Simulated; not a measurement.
# Rb2Al2F8, PBE: a self-consistent calculation at fixed positions

Program: an electronic-structure code (development build), plane waves with its own PAW datasets. The cell is a slab in vacuum. It was generated, and needn't be a real material.

## Input

Lengths are in Å, energies in eV and positions fractional. Keys for the starting density, mixing and convergence are left out.

```yaml
crystal:
  lattice:
    - [5.187238, 0.0, 0.0]
    - [-0.0508, -6.298713, 0.0]
    - [0.0, 0.0, 18.020282]
  atoms:
    - { symbol: Rb, position: [0.499134, 0.501785, 0.174982] }
    - { symbol: Rb, position: [0.997582, 0.49936, 0.030865] }
    - { symbol: Al, position: [0.992304, 0.999762, 0.174089] }
    - { symbol: Al, position: [0.499684, 0.999383, 0.031693] }
    - { symbol: F, position: [0.784593, 0.997139, 0.255356] }
    - { symbol: F, position: [0.723075, 0.998511, 0.112121] }
    - { symbol: F, position: [0.23016, 0.000592, 0.093646] }
    - { symbol: F, position: [0.282677, 0.000225, 0.238065] }
    - { symbol: F, position: [0.00157, 0.278826, 0.173671] }
    - { symbol: F, position: [0.499313, 0.716696, 0.030887] }
    - { symbol: F, position: [0.999498, 0.716912, 0.174417] }
    - { symbol: F, position: [0.505174, 0.274392, 0.030951] }
kpoints:
  mp_grid: { grid: [4, 3, 1], shift: [0.0, 0.5, 0.0] }
magnetization:
  spin_polarized: false
scf:
  occupations: { method: fermi_dirac }
  lower_state_search: "off"
hamiltonian:
  pseudopotentials: { kind: paw }
  xc: pbe
basis:
  ecutwfc: 420
```

## Result

- Free energy: -14088.3627 eV per cell, -1174.0302 eV per atom (its zero depends on the PAW datasets)
- Energy extrapolated to zero smearing: -14088.2867 eV per cell
- Valence electrons: 80
- k-points at the start of the run: 7
- Spin: not polarised

Electrons near each atom are the smooth valence density's integral over a sphere (radii in Å: Rb 1.40, Al 1.40, F 0.96). The spheres may overlap, only waves up to 11 Å⁻¹ are summed, and the values aren't ionic charges.

| Atom | Electrons |
|---|---|
| Rb 1 | 7.44 |
| Rb 2 | 7.44 |
| Al 3 | 4.53 |
| Al 4 | 3.80 |
| F 5 | 6.65 |
| F 6 | 6.80 |
| F 7 | 6.79 |
| F 8 | 6.63 |
| F 9 | 6.76 |
| F 10 | 6.72 |
| F 11 | 6.75 |
| F 12 | 6.74 |

Long-wave Fourier components of the smooth valence density, as its integral over the cell times exp(-iG·r), in electrons:

| h k l | d, Å | Re | Im |
|---|---|---|---|
| 0 0 1 | 18.020 | 47.7 | -50.2 |
| 0 0 2 | 9.010 | -2.00 | -42.5 |
| 0 1 0 | 6.299 | 11.1 | 0.11 |
| 0 0 3 | 6.007 | -9.08 | -8.10 |
| 0 1 1 | 5.946 | -0.30 | -13.0 |
| 0 1 -1 | 5.946 | -0.65 | 12.9 |
| 1 0 0 | 5.187 | -0.11 | 0.19 |
| 0 1 2 | 5.162 | -12.1 | -4.13 |
| 0 1 -2 | 5.162 | -12.1 | 3.61 |
| 1 0 1 | 4.985 | -3.84 | -6.42 |
| 1 0 -1 | 4.985 | -5.02 | 4.56 |
| 0 0 4 | 4.505 | 9.60 | -0.62 |
| 1 0 2 | 4.495 | -12.8 | -4.16 |
| 1 0 -2 | 4.495 | -10.9 | 1.78 |

This state isn't known to be the ground state.
